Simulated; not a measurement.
# NiCl2, CAM-B3LYP: a self-consistent calculation at fixed positions

Program: an electronic-structure code (development build), plane waves with its own PAW datasets. The cell is strained, with displaced atoms. It was generated, and needn't be a real material.

## Input

Lengths are in Å, energies in eV and positions fractional. Keys for the starting density, mixing and convergence are left out.

```yaml
crystal:
  lattice:
    - [3.547007, -0.000108, 0.02627]
    - [-1.773597, 3.011577, -0.000515]
    - [0.043808, -1.983413, 5.831959]
  atoms:
    - { symbol: Ni, position: [0.004048, 0.985038, 0.997086] }
    - { symbol: Cl, position: [0.281306, 0.531373, 0.756403] }
    - { symbol: Cl, position: [0.705869, 0.468336, 0.218306] }
kpoints:
  mp_grid: { grid: [4, 4, 2], shift: [0, 0, 0] }
magnetization:
  spin_polarized: false
scf:
  occupations: { method: fermi_dirac }
hamiltonian:
  pseudopotentials: { kind: paw }
  xc: cam_b3lyp
basis:
  ecutwfc: 420
```

## Result

The hybrid ran on the mesh above. Its free energy and density were then corrected to a 6×6×3 mesh, by adding the change that a BLYP run showed between the two meshes.

- Free energy: -8018.3487 eV per cell, -2672.7829 eV per atom (its zero depends on the PAW datasets)
- Valence electrons: 32
- k-points at the start of the run: 20
- Spin: not polarised

Electrons near each atom are the smooth valence density's integral over a sphere (radii in Å: Ni 1.38, Cl 1.28). The spheres may overlap, only waves up to 11 Å⁻¹ are summed, and the values aren't ionic charges.

| Atom | Electrons |
|---|---|
| Ni 1 | 17.27 |
| Cl 2 | 6.23 |
| Cl 3 | 6.26 |

Long-wave Fourier components of the smooth valence density, as its integral over the cell times exp(-iG·r), in electrons:

| h k l | d, Å | Re | Im |
|---|---|---|---|
| 0 0 1 | 5.840 | 17.7 | 0.43 |
| 1 0 0 | 3.019 | 11.9 | -0.41 |
| 1 -1 0 | 3.006 | 13.6 | -1.59 |
| 0 1 -1 | 2.964 | 13.9 | 0.96 |
| 0 0 2 | 2.920 | 6.93 | -0.55 |
| 1 -1 1 | 2.893 | 6.68 | -2.14 |
| 1 0 -1 | 2.870 | 6.67 | -0.33 |
| 0 1 0 | 2.855 | 6.75 | 1.23 |
| 1 0 1 | 2.526 | 17.4 | 0.49 |
| 1 -1 -1 | 2.496 | 17.1 | -1.88 |
| 0 1 -2 | 2.472 | 17.0 | -0.06 |
| 1 -1 2 | 2.313 | 10.4 | -1.25 |
| 0 1 1 | 2.293 | 10.2 | 1.20 |
| 1 0 -2 | 2.284 | 11.4 | -0.71 |

This state isn't known to be the ground state.
